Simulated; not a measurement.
# Ge3Pd3Mn3, r2SCAN: a self-consistent calculation at fixed positions

Program: an electronic-structure code (development build), plane waves with its own PAW datasets. The cell matches entry 1535991 of the Crystallography Open Database, at 1.021 times its volume per atom.

## Input

Lengths are in Å, energies in eV and positions fractional. Keys for the starting density, mixing and convergence are left out.

```yaml
crystal:
  lattice:
    - [3.342558, 5.789478, 0.0]
    - [-3.342558, 5.789478, 0.0]
    - [0.0, 0.0, 3.601847]
  atoms:
    - { symbol: Ge, position: [0.3333, 0.3334, 0.0] }
    - { symbol: Ge, position: [0.6667, 0.6666, 0.0] }
    - { symbol: Ge, position: [0.0, 0.0, 0.5] }
    - { symbol: Pd, position: [0.2589, 0.7411, 0.0] }
    - { symbol: Pd, position: [0.7411, 0.0, 0.0] }
    - { symbol: Pd, position: [0.0, 0.2589, 0.0] }
    - { symbol: Mn, position: [0.5914, 0.4086, 0.5] }
    - { symbol: Mn, position: [0.4086, 0.0, 0.5] }
    - { symbol: Mn, position: [0.0, 0.5914, 0.5] }
kpoints:
  mp_grid: { grid: [3, 3, 5], shift: [0.0, 0.0, 0.0] }
magnetization:
  spin_polarized: false
scf:
  occupations: { method: fermi_dirac }
  lower_state_search: "off"
hamiltonian:
  pseudopotentials: { kind: paw }
  xc: r2scan
basis:
  ecutwfc: 500
```

## Result

- Free energy: -45574.5518 eV per cell, -5063.8391 eV per atom (its zero depends on the PAW datasets)
- Energy extrapolated to zero smearing: -45574.2914 eV per cell
- Valence electrons: 141
- k-points at the start of the run: 12
- Spin: not polarised

Electrons near each atom are the smooth valence density's integral over a sphere (radii in Å: Ge 1.40, Pd 1.40, Mn 1.40). The spheres may overlap, only waves up to 11 Å⁻¹ are summed, and the values aren't ionic charges.

| Atom | Electrons |
|---|---|
| Ge 1 | 13.15 |
| Ge 2 | 13.15 |
| Ge 3 | 13.40 |
| Pd 4 | 17.51 |
| Pd 5 | 17.51 |
| Pd 6 | 17.51 |
| Mn 7 | 14.22 |
| Mn 8 | 14.22 |
| Mn 9 | 14.22 |

Long-wave Fourier components of the smooth valence density, as its integral over the cell times exp(-iG·r), in electrons:

| h k l | d, Å | Re | Im |
|---|---|---|---|
| 0 1 0 | 5.790 | 4.98 | 0.00 |
| 1 0 0 | 5.790 | 4.99 | 0.00 |
| 1 1 0 | 5.790 | 4.99 | 0.00 |
| 0 0 1 | 3.602 | 15.8 | 0.00 |
| 1 2 0 | 3.343 | 2.69 | 4.51 |
| 1 -1 0 | 3.343 | 2.69 | 4.51 |
| 2 1 0 | 3.343 | 2.69 | -4.51 |
| 0 1 1 | 3.058 | -1.91 | 0.00 |
| 0 1 -1 | 3.058 | -1.91 | 0.00 |
| 1 0 1 | 3.058 | -1.90 | 0.00 |
| 1 0 -1 | 3.058 | -1.90 | 0.00 |
| 1 1 1 | 3.058 | -1.90 | 0.00 |
| 1 1 -1 | 3.058 | -1.90 | 0.00 |
| 0 2 0 | 2.895 | 7.25 | 0.00 |

This state isn't known to be the ground state.
